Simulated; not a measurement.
# CH3Br, LC-ωPBE: a self-consistent calculation at fixed positions

Program: an electronic-structure code (development build), plane waves with its own PAW datasets. The system is an isolated atom, molecule or cluster in a periodic box.

## Input

Lengths are in Å, energies in eV and positions fractional. Keys for the starting density, mixing and convergence are left out.

```yaml
crystal:
  lattice:
    - [10.729667, 0.0, 0.0]
    - [0.0, 10.660912, 0.0]
    - [0.0, 0.0, 10.766667]
  atoms:
    - { symbol: C, position: [0.510731411, 0.499744458, 0.513847313] }
    - { symbol: H, position: [0.478743767, 0.404960399, 0.513425322] }
    - { symbol: H, position: [0.51938231, 0.546723212, 0.599017329] }
    - { symbol: H, position: [0.597634578, 0.489851235, 0.469976255] }
    - { symbol: Br, position: [0.402365422, 0.595039601, 0.400982671] }
kpoints:
  mp_grid: { grid: [1, 1, 1], shift: [0, 0, 0] }
magnetization:
  spin_polarized: false
scf:
  occupations: { method: fixed }
hamiltonian:
  pseudopotentials: { kind: paw }
  xc: lc_wpbe
basis:
  ecutwfc: 420
```

## Result

- Free energy: -3084.2842 eV per cell, -616.8568 eV per atom (its zero depends on the PAW datasets)
- Valence electrons: 14
- k-points at the start of the run: 1
- Spin: not polarised

Electrons near each atom are the smooth valence density's integral over a sphere (radii in Å: C 1.06, H 0.66, Br 1.40). The spheres may overlap, only waves up to 11 Å⁻¹ are summed, and the values aren't ionic charges.

| Atom | Electrons |
|---|---|
| C 1 | 4.51 |
| H 2 | 0.90 |
| H 3 | 0.92 |
| H 4 | 0.93 |
| Br 5 | 6.18 |

Long-wave Fourier components of the smooth valence density, as its integral over the cell times exp(-iG·r), in electrons:

| h k l | d, Å | Re | Im |
|---|---|---|---|
| 0 0 1 | 10.767 | -11.8 | -3.11 |
| 1 0 0 | 10.730 | -11.8 | -3.06 |
| 0 1 0 | 10.661 | -11.9 | 3.42 |
| 1 0 1 | 7.600 | 8.03 | 4.41 |
| 1 0 -1 | 7.600 | 12.1 | 0.00 |
| 0 1 1 | 7.575 | 12.0 | -0.22 |
| 0 1 -1 | 7.575 | 8.20 | -4.79 |
| 1 1 0 | 7.563 | 12.0 | -0.36 |
| 1 -1 0 | 7.563 | 8.22 | 4.77 |
| 1 1 1 | 6.189 | -10.0 | -2.33 |
| 1 1 -1 | 6.189 | -10.3 | 2.95 |
| 1 -1 1 | 6.189 | -4.21 | -3.89 |
| 1 -1 -1 | 6.189 | -10.3 | -2.87 |
| 0 0 2 | 5.383 | 6.95 | 3.85 |

This state isn't known to be the ground state.
